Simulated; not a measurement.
# Ge2Ti6B, r2SCAN: a self-consistent calculation at fixed positions

Program: an electronic-structure code (development build), plane waves with its own PAW datasets. The cell is a known structure type with other elements put in, at an estimated volume. It was generated, and needn't be a real material.

## Input

Lengths are in Å, energies in eV and positions fractional. Keys for the starting density, mixing and convergence are left out.

```yaml
crystal:
  lattice:
    - [3.470173, 6.010514, 0.0]
    - [-3.470173, 6.010514, 0.0]
    - [0.0, 0.0, 3.405846]
  atoms:
    - { symbol: Ge, position: [0.3333, 0.3334, 0.5] }
    - { symbol: Ge, position: [0.6667, 0.6666, 0.5] }
    - { symbol: Ti, position: [0.5996, 0.4004, 0.0] }
    - { symbol: Ti, position: [0.4004, 0.0, 0.0] }
    - { symbol: Ti, position: [0.0, 0.5996, 0.0] }
    - { symbol: Ti, position: [0.2418, 0.7582, 0.5] }
    - { symbol: Ti, position: [0.7582, 0.0, 0.5] }
    - { symbol: Ti, position: [0.0, 0.2418, 0.5] }
    - { symbol: B, position: [0.0, 0.0, 0.0] }
kpoints:
  mp_grid: { grid: [3, 3, 5], shift: [0.0, 0.0, 0.5] }
magnetization:
  spin_polarized: false
scf:
  occupations: { method: fermi_dirac }
  lower_state_search: "off"
hamiltonian:
  pseudopotentials: { kind: paw }
  xc: r2scan
basis:
  ecutwfc: 500
```

## Result

- Free energy: -23794.5691 eV per cell, -2643.8410 eV per atom (its zero depends on the PAW datasets)
- Energy extrapolated to zero smearing: -23794.4675 eV per cell
- Valence electrons: 103
- k-points at the start of the run: 12
- Spin: not polarised

Electrons near each atom are the smooth valence density's integral over a sphere (radii in Å: Ge 1.40, Ti 1.40, B 1.15). The spheres may overlap, only waves up to 11 Å⁻¹ are summed, and the values aren't ionic charges.

| Atom | Electrons |
|---|---|
| Ge 1 | 13.25 |
| Ge 2 | 13.25 |
| Ti 3 | 10.83 |
| Ti 4 | 10.83 |
| Ti 5 | 10.83 |
| Ti 6 | 10.99 |
| Ti 7 | 10.99 |
| Ti 8 | 10.99 |
| B 9 | 2.71 |

Long-wave Fourier components of the smooth valence density, as its integral over the cell times exp(-iG·r), in electrons:

| h k l | d, Å | Re | Im |
|---|---|---|---|
| 0 1 0 | 6.011 | -5.03 | 0.00 |
| 1 0 0 | 6.011 | -5.01 | 0.00 |
| 1 1 0 | 6.011 | -5.01 | 0.00 |
| 1 -1 0 | 3.470 | 4.92 | -1.86 |
| 1 2 0 | 3.470 | 4.92 | -1.86 |
| 2 1 0 | 3.470 | 4.92 | 1.86 |
| 0 0 1 | 3.406 | -19.1 | 0.00 |
| 0 2 0 | 3.005 | -3.66 | 0.00 |
| 2 0 0 | 3.005 | -3.68 | 0.00 |
| 2 2 0 | 3.005 | -3.68 | 0.00 |
| 0 1 1 | 2.963 | -1.39 | 0.00 |
| 0 1 -1 | 2.963 | -1.39 | 0.00 |
| 1 0 1 | 2.963 | -1.40 | 0.00 |
| 1 0 -1 | 2.963 | -1.40 | 0.00 |

This state isn't known to be the ground state.
